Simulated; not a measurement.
# Au2I6Cs2, r2SCAN: a self-consistent calculation at fixed positions

Program: an electronic-structure code (development build), plane waves with its own PAW datasets. The cell is a known structure type with other elements put in, at an estimated volume, with no exact symmetry. It was generated, and needn't be a real material.

## Input

Lengths are in Å, energies in eV and positions fractional. Keys for the starting density, mixing and convergence are left out.

```yaml
crystal:
  lattice:
    - [-0.01407269, 8.11529245, -0.01018033]
    - [8.08055104, -0.01407269, 0.05491257]
    - [3.99316185, 4.05803891, -5.89094413]
  atoms:
    - { symbol: Au, position: [0.96865, 0.028484, 0.026096] }
    - { symbol: Au, position: [0.558588, 0.544078, 0.928236] }
    - { symbol: I, position: [0.223027, 0.220842, 0.011579] }
    - { symbol: I, position: [0.237637, 0.757986, 0.000663] }
    - { symbol: I, position: [0.738809, 0.754829, 0.081794] }
    - { symbol: I, position: [0.746697, 0.203175, 0.037681] }
    - { symbol: I, position: [0.715507, 0.703002, 0.574747] }
    - { symbol: I, position: [0.247498, 0.253852, 0.468666] }
    - { symbol: Cs, position: [0.755921, 0.204077, 0.531092] }
    - { symbol: Cs, position: [0.222214, 0.791433, 0.490323] }
kpoints:
  mp_grid: { grid: [3, 3, 3], shift: [0.0, 0.5, 0.5] }
magnetization:
  spin_polarized: false
scf:
  occupations: { method: fermi_dirac }
  lower_state_search: "off"
hamiltonian:
  pseudopotentials: { kind: paw }
  xc: r2scan
basis:
  ecutwfc: 500
```

## Result

- Free energy: -82870.6081 eV per cell, -8287.0608 eV per atom (its zero depends on the PAW datasets)
- Energy extrapolated to zero smearing: -82870.6018 eV per cell
- Valence electrons: 158
- k-points at the start of the run: 14
- Spin: not polarised

Electrons near each atom are the smooth valence density's integral over a sphere (radii in Å: Au 1.40, I 1.40, Cs 1.40). The spheres may overlap, only waves up to 11 Å⁻¹ are summed, and the values aren't ionic charges.

| Atom | Electrons |
|---|---|
| Au 1 | 18.18 |
| Au 2 | 18.23 |
| I 3 | 15.18 |
| I 4 | 15.06 |
| I 5 | 15.13 |
| I 6 | 15.34 |
| I 7 | 15.69 |
| I 8 | 15.09 |
| Cs 9 | 6.68 |
| Cs 10 | 6.68 |

Long-wave Fourier components of the smooth valence density, as the integral over the cell of the density times exp(-iG·r), in electrons:

| h k l | d, Å | Re | Im |
|---|---|---|---|
| 0 1 0 | 6.714 | 7.68 | 1.90 |
| 1 0 1 | 6.699 | 2.11 | -2.42 |
| 1 0 0 | 6.684 | 1.58 | 9.23 |
| 0 1 1 | 6.630 | 3.15 | -10.5 |
| 0 0 1 | 5.913 | 47.0 | -2.58 |
| 1 -1 0 | 5.736 | 49.3 | 6.64 |
| 1 1 1 | 5.716 | 50.4 | 1.66 |
| 1 -1 1 | 4.141 | 13.4 | 10.2 |
| 1 1 0 | 4.126 | 11.7 | -14.4 |
| 1 -1 -1 | 4.094 | 7.32 | 4.99 |
| 1 1 2 | 4.094 | 19.6 | 5.49 |
| 2 0 1 | 4.058 | 12.8 | 4.03 |
| 0 2 1 | 4.040 | 13.3 | -5.38 |
| 0 1 -1 | 3.562 | 14.7 | 12.2 |

This state isn't known to be the ground state.
